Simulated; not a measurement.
# Cl8SbAg3, a composed functional: a self-consistent calculation at fixed positions

Program: an electronic-structure code (development build), plane waves with its own PAW datasets. The cell is a slab in vacuum. It was generated, and needn't be a real material.

## Input

Lengths are in Å, energies in eV and positions fractional. Keys for the starting density, mixing and convergence are left out.

```yaml
crystal:
  lattice:
    - [10.006579, 0.0, 0.0]
    - [0.369595, 7.266817, 0.0]
    - [0.0, 0.0, 15.216813]
  atoms:
    - { symbol: Cl, position: [0.682513, 0.980379, 0.274449] }
    - { symbol: Cl, position: [0.961588, 0.106226, 0.126331] }
    - { symbol: Cl, position: [0.359431, 0.507223, 0.08776] }
    - { symbol: Cl, position: [0.8098, 0.510433, 0.026144] }
    - { symbol: Cl, position: [0.037503, 0.474814, 0.201354] }
    - { symbol: Cl, position: [0.613516, 0.608154, 0.19762] }
    - { symbol: Sb, position: [0.589357, 0.501928, 0.059556] }
    - { symbol: Ag, position: [0.321877, 0.035796, 0.198494] }
    - { symbol: Ag, position: [0.28789, 0.172624, 0.033666] }
    - { symbol: Ag, position: [0.889958, 0.848205, 0.080152] }
    - { symbol: Cl, position: [0.613094, 0.226651, 0.089605] }
    - { symbol: Cl, position: [0.554214, 0.812056, 0.01198] }
kpoints:
  mp_grid: { grid: [2, 3, 1], shift: [0.5, 0.0, 0.0] }
magnetization:
  spin_polarized: false
scf:
  occupations: { method: methfessel_paxton, width: 0.0689 }
  lower_state_search: "off"
hamiltonian:
  pseudopotentials: { kind: paw }
  xc:
    exchange: { pbe: { weight: 1.0, kappa: 1.115, mu: 0.2607 } }
    correlation: { pbe: { weight: 1.0, beta: 0.0517 } }
basis:
  ecutwfc: 420
```

## Result

- Free energy: -38177.5647 eV per cell, -3181.4637 eV per atom (its zero depends on the PAW datasets)
- Energy extrapolated to zero smearing: -38177.5653 eV per cell
- Valence electrons: 128
- k-points at the start of the run: 3
- Spin: not polarised

Electrons near each atom are the smooth valence density's integral over a sphere (radii in Å: Cl 1.28, Sb 1.40, Ag 1.40). The spheres may overlap, only waves up to 11 Å⁻¹ are summed, and the values aren't ionic charges.

| Atom | Electrons |
|---|---|
| Cl 1 | 6.01 |
| Cl 2 | 6.24 |
| Cl 3 | 6.24 |
| Cl 4 | 6.28 |
| Cl 5 | 6.02 |
| Cl 6 | 6.28 |
| Sb 7 | 13.70 |
| Ag 8 | 17.70 |
| Ag 9 | 17.77 |
| Ag 10 | 18.01 |
| Cl 11 | 6.43 |
| Cl 12 | 6.22 |

Long-wave Fourier components of the smooth valence density, as its integral over the cell times exp(-iG·r), in electrons:

| h k l | d, Å | Re | Im |
|---|---|---|---|
| 0 0 1 | 15.217 | 86.8 | -69.5 |
| 1 0 0 | 9.994 | -17.6 | 3.29 |
| 1 0 1 | 8.353 | -11.6 | 10.3 |
| 1 0 -1 | 8.353 | -11.0 | -4.19 |
| 0 0 2 | 7.608 | 22.4 | -68.0 |
| 0 1 0 | 7.267 | 13.0 | -4.70 |
| 0 1 1 | 6.558 | -0.99 | -17.4 |
| 0 1 -1 | 6.558 | 2.86 | 9.00 |
| 1 0 2 | 6.054 | -4.41 | 10.0 |
| 1 0 -2 | 6.054 | -5.07 | 4.62 |
| 1 1 0 | 6.025 | -19.6 | -10.2 |
| 1 -1 0 | 5.740 | 34.6 | -24.3 |
| 1 1 1 | 5.602 | -13.6 | 5.21 |
| 1 1 -1 | 5.602 | -2.64 | -16.6 |

This state isn't known to be the ground state.
